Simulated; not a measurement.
# Cd12Tm4, a composed functional: a self-consistent calculation at fixed positions

Program: an electronic-structure code (development build), plane waves with its own PAW datasets. The cell is a slab in vacuum. It was generated, and needn't be a real material.

## Input

Lengths are in Å, energies in eV and positions fractional. Keys for the starting density, mixing and convergence are left out.

```yaml
crystal:
  lattice:
    - [6.513577, 0.0, 0.0]
    - [0.030068, -5.032695, 0.0]
    - [0.0, 0.0, 27.65710709]
  atoms:
    - { symbol: Cd, position: [0.770943, 0.734412, 0.32605047] }
    - { symbol: Cd, position: [0.393916, 0.70237, 0.53871527] }
    - { symbol: Cd, position: [0.830343, 0.25338, 0.46345009] }
    - { symbol: Cd, position: [0.45598, 0.261686, 0.68702869] }
    - { symbol: Cd, position: [0.255232, 0.736089, 0.30733511] }
    - { symbol: Cd, position: [0.87046, 0.738733, 0.52383259] }
    - { symbol: Cd, position: [0.358459, 0.270619, 0.47642045] }
    - { symbol: Cd, position: [0.943823, 0.270508, 0.69266489] }
    - { symbol: Cd, position: [0.005693, 0.273541, 0.35010789] }
    - { symbol: Cd, position: [0.593487, 0.259003, 0.56242939] }
    - { symbol: Cd, position: [0.609807, 0.749116, 0.42846516] }
    - { symbol: Cd, position: [0.228837, 0.737448, 0.6463447] }
    - { symbol: Tm, position: [0.109969, 0.697557, 0.41623539] }
    - { symbol: Tm, position: [0.731843, 0.705008, 0.63456137] }
    - { symbol: Tm, position: [0.484064, 0.249012, 0.35815605] }
    - { symbol: Tm, position: [0.079092, 0.269781, 0.57442466] }
kpoints:
  mp_grid: { grid: [3, 4, 1], shift: [0.5, 0.5, 0.0] }
magnetization:
  spin_polarized: false
scf:
  occupations: { method: fermi_dirac }
  lower_state_search: "off"
hamiltonian:
  pseudopotentials: { kind: paw }
  xc: { exchange: { slater: 0.84, rpbe: 0.16 }, correlation: pbe }
efield:
  axis: 3
  dipole_correction: true
basis:
  ecutwfc: 420
```

## Result

- Free energy: -147754.2654 eV per cell, -9234.6416 eV per atom (its zero depends on the PAW datasets)
- Energy extrapolated to zero smearing: -147753.4081 eV per cell
- Valence electrons: 332
- k-points at the start of the run: 6
- Spin: not polarised

Electrons near each atom are the smooth valence density's integral over a sphere (radii in Å: Cd 1.40, Tm 1.40). The spheres may overlap, only waves up to 11 Å⁻¹ are summed, and the values aren't ionic charges.

| Atom | Electrons |
|---|---|
| Cd 1 | 18.71 |
| Cd 2 | 18.77 |
| Cd 3 | 18.72 |
| Cd 4 | 18.62 |
| Cd 5 | 18.66 |
| Cd 6 | 18.75 |
| Cd 7 | 18.77 |
| Cd 8 | 18.63 |
| Cd 9 | 18.76 |
| Cd 10 | 18.82 |
| Cd 11 | 18.72 |
| Cd 12 | 18.68 |
| Tm 13 | 20.83 |
| Tm 14 | 20.80 |
| Tm 15 | 20.80 |
| Tm 16 | 20.81 |

Long-wave Fourier components of the smooth valence density, as its integral over the cell times exp(-iG·r), in electrons:

| h k l | d, Å | Re | Im |
|---|---|---|---|
| 0 0 1 | 27.657 | -239 | -2.17 |
| 0 0 2 | 13.829 | 49.7 | 3.87 |
| 0 0 3 | 9.219 | 65.1 | -1.39 |
| 0 0 4 | 6.914 | -41.0 | -7.10 |
| 1 0 0 | 6.513 | -0.42 | 3.34 |
| 1 0 1 | 6.340 | -1.28 | -7.98 |
| 1 0 -1 | 6.340 | 7.17 | -4.69 |
| 1 0 2 | 5.893 | -6.35 | 12.4 |
| 1 0 -2 | 5.893 | -8.24 | 7.76 |
| 0 0 5 | 5.531 | -35.5 | 15.4 |
| 1 0 3 | 5.320 | 13.4 | -8.25 |
| 1 0 -3 | 5.320 | 3.30 | -5.92 |
| 0 1 0 | 5.033 | -34.5 | -2.09 |
| 0 1 1 | 4.951 | 50.6 | -2.22 |

This state isn't known to be the ground state.
